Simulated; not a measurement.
# H2Te2, PBE: a self-consistent calculation at fixed positions

Program: an electronic-structure code (development build), plane waves with its own PAW datasets. The cell is a known structure type with other elements put in, then strained and with its atoms displaced. It was generated, and needn't be a real material.

## Input

Lengths are in Å, energies in eV and positions fractional. Keys for the starting density, mixing and convergence are left out.

```yaml
crystal:
  lattice:
    - [3.795543, -0.074725, 0.015083]
    - [-1.962486, 3.385032, 0.070545]
    - [0.024644, 0.147325, 6.23788]
  atoms:
    - { symbol: H, position: [0.004869, 0.999563, 0.996553] }
    - { symbol: H, position: [0.982929, 0.001483, 0.492474] }
    - { symbol: Te, position: [0.344372, 0.673951, 0.244275] }
    - { symbol: Te, position: [0.667397, 0.339186, 0.766661] }
kpoints:
  mp_grid: { grid: [6, 5, 3], shift: [0.5, 0.0, 0.5] }
magnetization:
  spin_polarized: false
scf:
  occupations: { method: fermi_dirac }
  lower_state_search: "off"
hamiltonian:
  pseudopotentials: { kind: paw }
  xc: pbe
basis:
  ecutwfc: 420
```

## Result

- Free energy: -13987.5105 eV per cell, -3496.8776 eV per atom (its zero depends on the PAW datasets)
- Energy extrapolated to zero smearing: -13987.4554 eV per cell
- Valence electrons: 34
- k-points at the start of the run: 45
- Spin: not polarised

Electrons near each atom are the smooth valence density's integral over a sphere (radii in Å: H 0.66, Te 1.40). The spheres may overlap, only waves up to 11 Å⁻¹ are summed, and the values aren't ionic charges.

| Atom | Electrons |
|---|---|
| H 1 | 0.46 |
| H 2 | 0.45 |
| Te 3 | 13.78 |
| Te 4 | 13.78 |

Long-wave Fourier components of the smooth valence density, as its integral over the cell times exp(-iG·r), in electrons:

| h k l | d, Å | Re | Im |
|---|---|---|---|
| 0 0 1 | 6.233 | 1.93 | -0.09 |
| 1 -1 0 | 3.356 | -8.33 | 0.01 |
| 0 1 0 | 3.343 | -8.70 | 0.41 |
| 1 0 0 | 3.245 | -9.17 | 0.44 |
| 0 0 2 | 3.116 | -17.7 | 1.40 |
| 0 1 1 | 3.006 | 15.4 | -1.18 |
| 1 -1 -1 | 2.974 | -16.8 | -0.72 |
| 1 -1 1 | 2.936 | 15.4 | -0.57 |
| 1 0 1 | 2.915 | -16.0 | 1.05 |
| 0 1 -1 | 2.890 | -16.2 | 0.14 |
| 1 0 -1 | 2.843 | 14.4 | -0.10 |
| 0 1 2 | 2.335 | 9.70 | -0.91 |
| 1 -1 -2 | 2.301 | 5.78 | 0.34 |
| 1 0 2 | 2.283 | 6.49 | -0.48 |

This state isn't known to be the ground state.
